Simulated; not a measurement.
# H6Cs2Be2Sn3Pr, PBE: a self-consistent calculation at fixed positions

Program: an electronic-structure code (development build), plane waves with its own PAW datasets. The cell is a stack of two films. It was generated, and needn't be a real material.

## Input

Lengths are in Å, energies in eV and positions fractional. Keys for the starting density, mixing and convergence are left out.

```yaml
crystal:
  lattice:
    - [7.049758, -0.107452, 0.169836]
    - [0.078854, -5.39944, 0.058538]
    - [0.216166, -0.101528, 9.035772]
  atoms:
    - { symbol: H, position: [0.105755, 0.09643, 0.253746] }
    - { symbol: H, position: [0.785111, 0.592467, 0.371327] }
    - { symbol: Cs, position: [0.166976, 0.602133, 0.4331] }
    - { symbol: Cs, position: [0.715927, 0.102198, 0.205325] }
    - { symbol: H, position: [0.333099, 0.296356, 0.128471] }
    - { symbol: H, position: [0.551312, 0.792101, 0.510447] }
    - { symbol: H, position: [0.549835, 0.393553, 0.503339] }
    - { symbol: H, position: [0.32102, 0.886873, 0.122787] }
    - { symbol: Be, position: [0.247741, 0.087468, 0.163708] }
    - { symbol: Be, position: [0.63533, 0.599835, 0.457429] }
    - { symbol: Sn, position: [0.509754, 0.792545, 0.91785] }
    - { symbol: Sn, position: [0.750954, 0.287429, 0.761122] }
    - { symbol: Sn, position: [0.006581, 0.772016, 0.91017] }
    - { symbol: Pr, position: [0.257679, 0.297427, 0.766018] }
kpoints:
  mp_grid: { grid: [3, 4, 2], shift: [0.5, 0.5, 0.0] }
magnetization:
  spin_polarized: false
scf:
  occupations: { method: fermi_dirac }
  lower_state_search: "off"
hamiltonian:
  pseudopotentials: { kind: paw }
  xc: pbe
basis:
  ecutwfc: 420
```

## Result

- Free energy: -36626.9039 eV per cell, -2616.2074 eV per atom (its zero depends on the PAW datasets)
- Energy extrapolated to zero smearing: -36626.5730 eV per cell
- Valence electrons: 83
- k-points at the start of the run: 12
- Spin: not polarised

Electrons near each atom are the smooth valence density's integral over a sphere (radii in Å: H 0.66, Cs 1.40, Be 1.31, Sn 1.40, Pr 1.40). The spheres may overlap, only waves up to 11 Å⁻¹ are summed, and the values aren't ionic charges.

| Atom | Electrons |
|---|---|
| H 1 | 0.75 |
| H 2 | 0.75 |
| Cs 3 | 6.69 |
| Cs 4 | 6.71 |
| H 5 | 0.71 |
| H 6 | 0.74 |
| H 7 | 0.71 |
| H 8 | 0.75 |
| Be 9 | 2.72 |
| Be 10 | 2.65 |
| Sn 11 | 12.07 |
| Sn 12 | 12.05 |
| Sn 13 | 12.10 |
| Pr 14 | 10.36 |

Long-wave Fourier components of the smooth valence density, as its integral over the cell times exp(-iG·r), in electrons:

| h k l | d, Å | Re | Im |
|---|---|---|---|
| 0 0 1 | 9.027 | 17.5 | 22.3 |
| 1 0 0 | 7.042 | -1.16 | 1.68 |
| 1 0 1 | 5.684 | -1.93 | 2.46 |
| 1 0 -1 | 5.428 | -0.97 | 2.33 |
| 0 1 0 | 5.397 | -0.85 | 2.34 |
| 0 1 1 | 4.675 | 16.5 | 4.31 |
| 0 1 -1 | 4.590 | 6.05 | 17.0 |
| 0 0 2 | 4.513 | -8.68 | 21.8 |
| 1 1 0 | 4.345 | 2.79 | 6.30 |
| 1 -1 0 | 4.224 | -8.24 | 2.25 |
| 1 1 1 | 3.987 | 0.87 | -0.83 |
| 1 0 2 | 3.885 | 0.38 | -2.80 |
| 1 1 -1 | 3.846 | -4.38 | -2.27 |
| 1 -1 1 | 3.844 | 3.13 | -0.83 |

This state isn't known to be the ground state.
